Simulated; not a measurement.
# Lu2Bi4O8Br2Ge8Zr4, a composed functional: a self-consistent calculation at fixed positions

Program: an electronic-structure code (development build), plane waves with its own PAW datasets. The cell is a stack of two films. It was generated, and needn't be a real material.

## Input

Lengths are in Å, energies in eV and positions fractional. Keys for the starting density, mixing and convergence are left out.

```yaml
crystal:
  lattice:
    - [8.18919, -0.01128, 0.03236]
    - [-0.00509, 3.719322, -0.021266]
    - [0.060231, -0.087707, 15.347647]
  atoms:
    - { symbol: Lu, position: [0.74732, 0.136169, 0.069371] }
    - { symbol: Lu, position: [0.74968, 0.126402, 0.333608] }
    - { symbol: Bi, position: [0.485723, 0.635406, 0.197245] }
    - { symbol: Bi, position: [0.466723, 0.6457, 0.468047] }
    - { symbol: Bi, position: [0.012451, 0.639218, 0.198326] }
    - { symbol: Bi, position: [0.013951, 0.639897, 0.470765] }
    - { symbol: O, position: [0.59762, 0.620756, 0.064105] }
    - { symbol: O, position: [0.594853, 0.626479, 0.331516] }
    - { symbol: O, position: [0.600089, 0.143093, 0.198211] }
    - { symbol: O, position: [0.595863, 0.121073, 0.469176] }
    - { symbol: O, position: [0.892522, 0.632695, 0.065812] }
    - { symbol: O, position: [0.900485, 0.632542, 0.334484] }
    - { symbol: O, position: [0.898857, 0.122278, 0.199139] }
    - { symbol: O, position: [0.883163, 0.129285, 0.467327] }
    - { symbol: Br, position: [0.242893, 0.123626, 0.063056] }
    - { symbol: Br, position: [0.242239, 0.137059, 0.336748] }
    - { symbol: Ge, position: [0.10203, 0.723858, 0.615228] }
    - { symbol: Ge, position: [0.221527, 0.707587, 0.828112] }
    - { symbol: Ge, position: [0.163189, 0.231127, 0.718762] }
    - { symbol: Ge, position: [0.289447, 0.234845, 0.931188] }
    - { symbol: Zr, position: [0.429469, 0.733832, 0.687716] }
    - { symbol: Zr, position: [0.544242, 0.732816, 0.901094] }
    - { symbol: Zr, position: [0.823511, 0.213393, 0.639133] }
    - { symbol: Zr, position: [0.95298, 0.221316, 0.853133] }
    - { symbol: Ge, position: [0.799065, 0.730824, 0.758623] }
    - { symbol: Ge, position: [0.916158, 0.719339, 0.970902] }
    - { symbol: Ge, position: [0.457571, 0.236834, 0.571191] }
    - { symbol: Ge, position: [0.580723, 0.237742, 0.783038] }
kpoints:
  mp_grid: { grid: [3, 5, 2], shift: [0.5, 0.5, 0.0] }
magnetization:
  spin_polarized: false
scf:
  occupations: { method: gaussian, width: 0.2774 }
  lower_state_search: "off"
hamiltonian:
  pseudopotentials: { kind: paw }
  xc: { exchange: r2scan, correlation: pbesol }
total_charge: 2
basis:
  ecutwfc: 500
```

## Result

- Free energy: -140675.0280 eV per cell, -5024.1081 eV per atom (its zero depends on the PAW datasets)
- Energy extrapolated to zero smearing: -140674.8891 eV per cell
- Valence electrons: 330
- k-points at the start of the run: 16
- Spin: not polarised

Electrons near each atom are the smooth valence density's integral over a sphere (radii in Å: Lu 1.40, Bi 1.40, O 0.95, Br 1.40, Ge 1.40, Zr 1.40). The spheres may overlap, only waves up to 11 Å⁻¹ are summed, and the values aren't ionic charges.

| Atom | Electrons |
|---|---|
| Lu 1 | 23.17 |
| Lu 2 | 23.00 |
| Bi 3 | 12.85 |
| Bi 4 | 13.10 |
| Bi 5 | 12.84 |
| Bi 6 | 12.91 |
| O 7 | 5.74 |
| O 8 | 5.75 |
| O 9 | 5.85 |
| O 10 | 5.81 |
| O 11 | 6.16 |
| O 12 | 5.76 |
| O 13 | 5.85 |
| O 14 | 5.73 |
| Br 15 | 6.37 |
| Br 16 | 6.11 |
| Ge 17 | 13.32 |
| Ge 18 | 13.30 |
| Ge 19 | 13.30 |
| Ge 20 | 13.45 |
| Zr 21 | 10.22 |
| Zr 22 | 9.98 |
| Zr 23 | 9.95 |
| Zr 24 | 10.23 |
| Ge 25 | 13.39 |
| Ge 26 | 14.76 |
| Ge 27 | 13.75 |
| Ge 28 | 13.40 |

Long-wave Fourier components of the smooth valence density, as its integral over the cell times exp(-iG·r), in electrons:

| h k l | d, Å | Re | Im |
|---|---|---|---|
| 0 0 1 | 15.347 | 5.82 | 10.1 |
| 1 0 0 | 8.189 | 2.21 | 44.0 |
| 0 0 2 | 7.673 | -10.9 | 2.90 |
| 1 0 1 | 7.248 | 50.1 | 11.1 |
| 1 0 -1 | 7.201 | -35.4 | 9.30 |
| 1 0 2 | 5.621 | -0.54 | -2.71 |
| 1 0 -2 | 5.577 | 1.20 | -0.29 |
| 0 0 3 | 5.115 | 0.84 | -16.3 |
| 1 0 3 | 4.354 | 48.2 | 20.6 |
| 1 0 -3 | 4.323 | -21.7 | 21.3 |
| 2 0 0 | 4.095 | 6.23 | 7.64 |
| 2 0 1 | 3.964 | -24.4 | 2.06 |
| 2 0 -1 | 3.948 | -34.7 | 8.92 |
| 0 0 4 | 3.837 | 2.84 | -10.5 |

This state isn't known to be the ground state.
